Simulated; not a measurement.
# Fe2Cl2O2, a composed functional: a self-consistent calculation at fixed positions

Program: an electronic-structure code (development build), plane waves with its own PAW datasets. The cell is strained, with displaced atoms. It was generated, and needn't be a real material.

## Input

Lengths are in Å, energies in eV and positions fractional. Keys for the starting density, mixing and convergence are left out.

```yaml
crystal:
  lattice:
    - [3.851385, -0.016392, -0.119901]
    - [-0.03344, 7.696478, -0.237163]
    - [-0.105512, -0.102306, 3.383539]
  atoms:
    - { symbol: Fe, position: [0.974278, 0.112986, 0.508329], spin: 4.0 }
    - { symbol: Fe, position: [0.51795, 0.880954, 0.996341], spin: 4.0 }
    - { symbol: Cl, position: [0.039098, 0.295431, 0.06319] }
    - { symbol: Cl, position: [0.506361, 0.700414, 0.470475] }
    - { symbol: O, position: [0.018868, 0.893146, 0.972331] }
    - { symbol: O, position: [0.516219, 0.096127, 0.485715] }
kpoints:
  mp_grid: { grid: [5, 3, 5], shift: [0, 0, 0] }
magnetization:
  spin_polarized: true
scf:
  occupations: { method: gaussian, width: 0.0383 }
hamiltonian:
  pseudopotentials: { kind: paw }
  xc:
    exchange: pbe
    correlation: pbe
    exx: { coeff: 0.135, omega: 0.236 }
basis:
  ecutwfc: 420
```

## Result

- Free energy: -12253.8630 eV per cell, -2042.3105 eV per atom (its zero depends on the PAW datasets)
- Energy extrapolated to zero smearing: -12253.8630 eV per cell
- Valence electrons: 58
- k-points at the start of the run: 38
- Spin: collinear
- Total spin moment of the cell: about 10.0 μB

Electrons near each atom are the smooth valence density's integral over a sphere (radii in Å: Fe 1.40, Cl 1.28, O 0.95). The spheres may overlap, only waves up to 11 Å⁻¹ are summed, and the values aren't ionic charges. The spin moments are the program's own, from other spheres that don't overlap.

| Atom | Electrons | Spin moment, μB |
|---|---|---|
| Fe 1 | 15.94 | 3.57 |
| Fe 2 | 15.79 | 3.76 |
| Cl 3 | 6.37 | 0.22 |
| Cl 4 | 6.38 | 0.23 |
| O 5 | 5.67 | 0.50 |
| O 6 | 5.71 | 0.47 |

Long-wave Fourier components of the smooth valence density, as its integral over the cell times exp(-iG·r), in electrons:

| h k l | d, Å | Re | Im |
|---|---|---|---|
| 0 1 0 | 7.685 | 27.7 | 0.68 |
| 1 0 0 | 3.846 | -0.20 | 2.45 |
| 0 2 0 | 3.843 | -1.94 | 0.11 |
| 1 -1 0 | 3.455 | 0.31 | 20.5 |
| 1 1 0 | 3.423 | 0.07 | -15.1 |
| 0 0 1 | 3.374 | -0.30 | -1.06 |
| 0 1 -1 | 3.162 | 0.91 | 12.3 |
| 0 1 1 | 3.022 | -1.58 | 15.2 |
| 1 -2 0 | 2.734 | -1.61 | 10.6 |
| 1 2 0 | 2.703 | 2.07 | -8.72 |
| 1 0 -1 | 2.619 | -6.82 | -2.96 |
| 0 2 -1 | 2.616 | -0.79 | 29.6 |
| 0 3 0 | 2.562 | -10.3 | -0.79 |
| 1 1 -1 | 2.510 | -11.1 | -2.34 |

This state isn't known to be the ground state.
